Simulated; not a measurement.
# PbGeS4Li2, a composed functional: a self-consistent calculation at fixed positions

Program: an electronic-structure code (development build), plane waves with its own PAW datasets. The cell is strained, with displaced atoms. It was generated, and needn't be a real material.

## Input

Lengths are in Å, energies in eV and positions fractional. Keys for the starting density, mixing and convergence are left out.

```yaml
crystal:
  lattice:
    - [-3.159873, 3.071637, 3.714367]
    - [3.279223, -3.271601, 3.982745]
    - [3.185763, 3.297491, -3.882433]
  atoms:
    - { symbol: Pb, position: [0.046628, 0.014684, 0.020065] }
    - { symbol: Ge, position: [0.535437, 0.470466, 0.018746] }
    - { symbol: S, position: [0.397996, 0.400201, 0.530783] }
    - { symbol: S, position: [0.536305, 0.109122, 0.992355] }
    - { symbol: S, position: [0.818238, 0.835784, 0.34704] }
    - { symbol: S, position: [0.119179, 0.47611, 0.964326] }
    - { symbol: Li, position: [0.72457, 0.226876, 0.470306] }
    - { symbol: Li, position: [0.233853, 0.69914, 0.492509] }
kpoints:
  mp_grid: { grid: [4, 4, 4], shift: [0.0, 0.0, 0.0] }
magnetization:
  spin_polarized: false
scf:
  occupations: { method: fermi_dirac, width: 0.1331 }
  lower_state_search: "off"
hamiltonian:
  pseudopotentials: { kind: paw }
  xc: { exchange: { slater: 0.61, pbe: 0.39 }, correlation: vwn5 }
basis:
  ecutwfc: 420
```

## Result

- Free energy: -19989.2772 eV per cell, -2498.6596 eV per atom (its zero depends on the PAW datasets)
- Energy extrapolated to zero smearing: -19989.2769 eV per cell
- Valence electrons: 58
- k-points at the start of the run: 36
- Spin: not polarised

Electrons near each atom are the smooth valence density's integral over a sphere (radii in Å: Pb 1.40, Ge 1.40, S 1.32, Li 1.40). The spheres may overlap, only waves up to 11 Å⁻¹ are summed, and the values aren't ionic charges.

| Atom | Electrons |
|---|---|
| Pb 1 | 11.95 |
| Ge 2 | 13.56 |
| S 3 | 5.42 |
| S 4 | 5.47 |
| S 5 | 5.59 |
| S 6 | 5.35 |
| Li 7 | 3.04 |
| Li 8 | 2.87 |

Long-wave Fourier components of the smooth valence density, as its integral over the cell times exp(-iG·r), in electrons:

| h k l | d, Å | Re | Im |
|---|---|---|---|
| 0 1 -1 | 5.033 | -2.41 | -2.76 |
| 0 1 0 | 5.025 | -3.71 | -5.58 |
| 1 0 -1 | 4.872 | -4.50 | -0.55 |
| 1 0 0 | 4.779 | -4.21 | -1.11 |
| 0 0 1 | 4.555 | 18.8 | -4.67 |
| 1 -1 0 | 4.513 | 18.1 | -4.11 |
| 1 1 -1 | 3.843 | 9.23 | -3.84 |
| 1 -1 -1 | 3.231 | 12.3 | -1.15 |
| 1 -1 1 | 3.181 | 10.6 | -9.03 |
| 0 2 -1 | 3.015 | 21.0 | -2.33 |
| 1 1 -2 | 2.960 | 19.9 | 9.10 |
| 1 1 0 | 2.915 | 15.2 | 6.33 |
| 2 0 -1 | 2.844 | 19.8 | -13.9 |
| 1 -2 0 | 2.736 | -0.46 | -0.62 |

This state isn't known to be the ground state.
